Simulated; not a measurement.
# STm, PBE: a self-consistent calculation at fixed positions

Program: an electronic-structure code (development build), plane waves with its own PAW datasets. The cell is a known structure type with other elements put in, then strained and with its atoms displaced. It was generated, and needn't be a real material.

## Input

Lengths are in Å, energies in eV and positions fractional. Keys for the starting density, mixing and convergence are left out.

```yaml
crystal:
  lattice:
    - [0.047531, 2.755517, 2.732185]
    - [2.730693, 0.033543, 2.746173]
    - [2.689856, 2.728668, 0.07438]
  atoms:
    - { symbol: S, position: [0.993798, 0.984458, 0.021055] }
    - { symbol: Tm, position: [0.533352, 0.478116, 0.491967] }
kpoints:
  mp_grid: { grid: [6, 6, 6], shift: [0.0, 0.0, 0.5] }
magnetization:
  spin_polarized: false
scf:
  occupations: { method: fermi_dirac }
  lower_state_search: "off"
hamiltonian:
  pseudopotentials: { kind: paw }
  xc: pbe
basis:
  ecutwfc: 420
```

## Result

- Free energy: -13817.6541 eV per cell, -6908.8271 eV per atom (its zero depends on the PAW datasets)
- Energy extrapolated to zero smearing: -13817.4868 eV per cell
- Valence electrons: 29
- k-points at the start of the run: 108
- Spin: not polarised

Electrons near each atom are the smooth valence density's integral over a sphere (radii in Å: S 1.32, Tm 1.40). The spheres may overlap, only waves up to 11 Å⁻¹ are summed, and the values aren't ionic charges.

| Atom | Electrons |
|---|---|
| S 1 | 5.57 |
| Tm 2 | 21.06 |

Long-wave Fourier components of the smooth valence density, as its integral over the cell times exp(-iG·r), in electrons:

| h k l | d, Å | Re | Im |
|---|---|---|---|
| 1 1 1 | 3.183 | -13.4 | 0.37 |
| 0 1 0 | 3.131 | -13.2 | -1.94 |
| 1 0 0 | 3.108 | -12.9 | 3.48 |
| 0 0 1 | 3.068 | -13.2 | -1.19 |
| 1 0 1 | 2.725 | 17.0 | -2.57 |
| 1 1 0 | 2.700 | 17.0 | -0.76 |
| 0 1 1 | 2.685 | 16.7 | 2.68 |
| 2 1 1 | 1.940 | 11.7 | -2.55 |
| 1 2 1 | 1.936 | 11.8 | 1.37 |
| 1 1 2 | 1.915 | 11.8 | 0.24 |
| 1 -1 0 | 1.911 | 11.1 | -3.81 |
| 0 1 -1 | 1.897 | 11.6 | 1.10 |
| 1 0 -1 | 1.874 | 11.1 | -2.69 |
| 2 1 2 | 1.656 | -9.10 | 1.68 |

This state isn't known to be the ground state.
